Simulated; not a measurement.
# Si2UOs2, PBE: a self-consistent calculation at fixed positions

Program: an electronic-structure code (development build), plane waves with its own PAW datasets. The cell matches entry 1537976 of the Crystallography Open Database, at 1.043 times its volume per atom.

## Input

Lengths are in Å, energies in eV and positions fractional. Keys for the starting density, mixing and convergence are left out.

```yaml
crystal:
  lattice:
    - [-2.08994302, 2.08994302, 4.89265935]
    - [2.08994302, -2.08994302, 4.89265935]
    - [2.08994302, 2.08994302, -4.89265935]
  atoms:
    - { symbol: Si, position: [0.375, 0.375, 0.0], spin: 0.6 }
    - { symbol: Si, position: [0.625, 0.625, 0.0], spin: 0.6 }
    - { symbol: U, position: [0.0, 0.0, 0.0], spin: -0.29 }
    - { symbol: Os, position: [0.75, 0.25, 0.5], spin: -3.0 }
    - { symbol: Os, position: [0.25, 0.75, 0.5], spin: -3.0 }
kpoints:
  mp_grid: { grid: [5, 5, 6], shift: [0.0, 0.0, 0.5] }
magnetization:
  spin_polarized: true
scf:
  occupations: { method: cold, width: 0.0139 }
hamiltonian:
  pseudopotentials: { kind: paw }
  xc: pbe
basis:
  ecutwfc: 420
```

## Result

- Free energy: -38133.7770 eV per cell, -7626.7554 eV per atom (its zero depends on the PAW datasets)
- Valence electrons: 54
- Spin: collinear
- Total spin moment of the cell: about -1.5 μB

Electrons near each atom are the smooth valence density's integral over a sphere (radii in Å: Si 1.40, U 1.40, Os 1.40). The spheres may overlap, only waves up to 11 Å⁻¹ are summed, and the values aren't ionic charges. The spin moments are the program's own, from other spheres that don't overlap.

| Atom | Electrons | Spin moment, μB |
|---|---|---|
| Si 1 | 4.05 | 0.01 |
| Si 2 | 4.05 | 0.01 |
| U 3 | 10.80 | -1.70 |
| Os 4 | 15.09 | 0.14 |
| Os 5 | 15.09 | 0.14 |

Long-wave Fourier components of the smooth valence density, as the integral over the cell of the density times exp(-iG·r), in electrons:

| h k l | d, Å | Re | Im |
|---|---|---|---|
| 1 1 -1 | 4.893 | -16.1 | 0.00 |
| 0 1 0 | 3.844 | 5.02 | 0.00 |
| 0 1 -1 | 3.844 | 5.02 | 0.00 |
| 1 0 0 | 3.844 | 5.02 | 0.00 |
| 1 0 -1 | 3.844 | 5.02 | 0.00 |
| 0 0 1 | 2.956 | -10.6 | 0.00 |
| 1 -1 0 | 2.956 | -10.6 | 0.00 |
| 1 2 -2 | 2.571 | 4.93 | 0.00 |
| 1 2 -1 | 2.571 | 4.93 | 0.00 |
| 2 1 -2 | 2.571 | 4.93 | 0.00 |
| 2 1 -1 | 2.571 | 4.93 | 0.00 |
| 0 2 -1 | 2.530 | 18.7 | 0.00 |
| 1 1 0 | 2.530 | 18.7 | 0.00 |
| 1 1 -2 | 2.530 | 18.7 | 0.00 |

This state isn't known to be the ground state. An open f shell has many self-consistent states, and a run often ends in a higher one.
